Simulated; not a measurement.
# Mn2O6, a composed functional +U: a self-consistent calculation at fixed positions

Program: an electronic-structure code (development build), plane waves with its own PAW datasets. The cell is a known structure type with other elements put in, at an estimated volume. It was generated, and needn't be a real material.

## Input

Lengths are in Å, energies in eV and positions fractional. Keys for the starting density, mixing and convergence are left out.

```yaml
crystal:
  lattice:
    - [2.157244, -1.529104, -3.883094]
    - [0.0, 2.644219, -3.883094]
    - [2.958151, 1.529104, 3.883094]
  atoms:
    - { symbol: Mn, position: [0.0, 0.0, 0.0], spin: 4.5 }
    - { symbol: Mn, position: [0.5, 0.5, 0.5], spin: -4.5 }
    - { symbol: O, position: [0.9, 0.6, 0.75], spin: 0.0 }
    - { symbol: O, position: [0.25, 0.9, 0.75], spin: 0.0 }
    - { symbol: O, position: [0.6, 0.25, 0.75], spin: 0.0 }
    - { symbol: O, position: [0.1, 0.4, 0.25], spin: 0.0 }
    - { symbol: O, position: [0.75, 0.1, 0.25], spin: 0.0 }
    - { symbol: O, position: [0.4, 0.75, 0.25], spin: 0.0 }
kpoints:
  mp_grid: { grid: [5, 5, 4], shift: [0.5, 0.5, 0.5] }
magnetization:
  spin_polarized: true
scf:
  occupations: { method: gaussian, width: 0.0145 }
hamiltonian:
  pseudopotentials: { kind: paw }
  xc: { exchange: pbe, correlation: lyp }
  hubbard: { projectors: atomic, sites: [{ species: Mn, l: d, u_eff: 4.08 }] }
basis:
  ecutwfc: 420
```

## Result

- Free energy: -11193.5743 eV per cell, -1399.1968 eV per atom (its zero depends on the PAW datasets)
- Energy extrapolated to zero smearing: -11193.5740 eV per cell
- Valence electrons: 66
- k-points at the start of the run: 50
- Spin: collinear
- Total spin moment of the cell: about -2.0 μB

Electrons near each atom are the smooth valence density's integral over a sphere (radii in Å: Mn 1.40, O 0.95). The spheres may overlap, only waves up to 11 Å⁻¹ are summed, and the values aren't ionic charges. The spin moments are the program's own, from other spheres that don't overlap.

| Atom | Electrons | Spin moment, μB |
|---|---|---|
| Mn 1 | 15.95 | -2.58 |
| Mn 2 | 15.95 | -2.58 |
| O 3 | 5.52 | 0.59 |
| O 4 | 5.52 | 0.59 |
| O 5 | 5.52 | 0.59 |
| O 6 | 5.52 | 0.59 |
| O 7 | 5.52 | 0.59 |
| O 8 | 5.52 | 0.59 |

Long-wave Fourier components of the smooth valence density, as its integral over the cell times exp(-iG·r), in electrons:

| h k l | d, Å | Re | Im |
|---|---|---|---|
| 0 1 -1 | 3.450 | 23.4 | 0.00 |
| 1 0 -1 | 3.450 | 23.4 | 0.00 |
| 1 1 0 | 3.450 | 23.4 | 0.00 |
| 0 1 1 | 2.541 | 17.0 | 0.00 |
| 1 0 1 | 2.541 | 17.0 | 0.00 |
| 1 1 -2 | 2.541 | 17.0 | 0.00 |
| 1 2 -1 | 2.349 | 6.59 | 0.00 |
| 1 -1 0 | 2.349 | 6.60 | 0.00 |
| 2 1 -1 | 2.349 | 6.59 | 0.00 |
| 0 0 2 | 2.169 | -3.80 | 0.00 |
| 1 2 0 | 2.066 | 15.9 | 0.00 |
| 1 2 -2 | 2.066 | -15.9 | 0.00 |
| 1 -1 1 | 2.066 | 15.9 | 0.00 |
| 1 -1 -1 | 2.066 | -15.9 | 0.00 |

This state isn't known to be the ground state.
